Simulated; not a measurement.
# Te4Pb2Ge, PBE: a self-consistent calculation at fixed positions

Program: an electronic-structure code (development build), plane waves with its own PAW datasets. The cell is a known structure type with other elements put in, at an estimated volume. It was generated, and needn't be a real material.

## Input

Lengths are in Å, energies in eV and positions fractional. Keys for the starting density, mixing and convergence are left out.

```yaml
crystal:
  lattice:
    - [4.329828, 0.0, 0.0]
    - [-2.164914, 3.749742, 0.0]
    - [-2.164914, 1.249914, 13.218793]
  atoms:
    - { symbol: Te, position: [0.289, 0.711, 0.867] }
    - { symbol: Te, position: [0.711, 0.289, 0.133] }
    - { symbol: Pb, position: [0.425, 0.575, 0.275] }
    - { symbol: Pb, position: [0.575, 0.425, 0.725] }
    - { symbol: Ge, position: [0.0, 0.0, 0.0] }
    - { symbol: Te, position: [0.136, 0.864, 0.408] }
    - { symbol: Te, position: [0.864, 0.136, 0.592] }
kpoints:
  mp_grid: { grid: [5, 5, 2], shift: [0.0, 0.0, 0.0] }
magnetization:
  spin_polarized: false
scf:
  occupations: { method: gaussian, width: 0.0574 }
  lower_state_search: "off"
hamiltonian:
  pseudopotentials: { kind: paw }
  xc: pbe
basis:
  ecutwfc: 420
```

## Result

- Free energy: -56028.3222 eV per cell, -8004.0460 eV per atom (its zero depends on the PAW datasets)
- Energy extrapolated to zero smearing: -56028.3190 eV per cell
- Valence electrons: 106
- k-points at the start of the run: 18
- Spin: not polarised

Electrons near each atom are the smooth valence density's integral over a sphere (radii in Å: Te 1.40, Pb 1.40, Ge 1.40). The spheres may overlap, only waves up to 11 Å⁻¹ are summed, and the values aren't ionic charges.

| Atom | Electrons |
|---|---|
| Te 1 | 14.08 |
| Te 2 | 14.08 |
| Pb 3 | 11.98 |
| Pb 4 | 11.98 |
| Ge 5 | 12.50 |
| Te 6 | 14.02 |
| Te 7 | 14.02 |

Long-wave Fourier components of the smooth valence density, as its integral over the cell times exp(-iG·r), in electrons:

| h k l | d, Å | Re | Im |
|---|---|---|---|
| 0 0 1 | 13.219 | 4.25 | 0.00 |
| 0 0 2 | 6.609 | -1.56 | 0.00 |
| 0 0 3 | 4.406 | 4.98 | 0.00 |
| 1 0 0 | 3.733 | 3.72 | 0.00 |
| 1 -1 -1 | 3.733 | 3.73 | 0.00 |
| 0 1 0 | 3.733 | 3.72 | 0.00 |
| 1 0 -1 | 3.684 | -1.24 | 0.00 |
| 0 1 1 | 3.684 | -1.24 | 0.00 |
| 1 -1 0 | 3.684 | -1.24 | 0.00 |
| 0 1 -1 | 3.507 | -3.52 | 0.00 |
| 1 0 1 | 3.507 | -3.52 | 0.00 |
| 1 -1 -2 | 3.507 | -3.52 | 0.00 |
| 0 1 2 | 3.390 | -6.27 | 0.00 |
| 1 0 -2 | 3.390 | -6.27 | 0.00 |

This state isn't known to be the ground state.
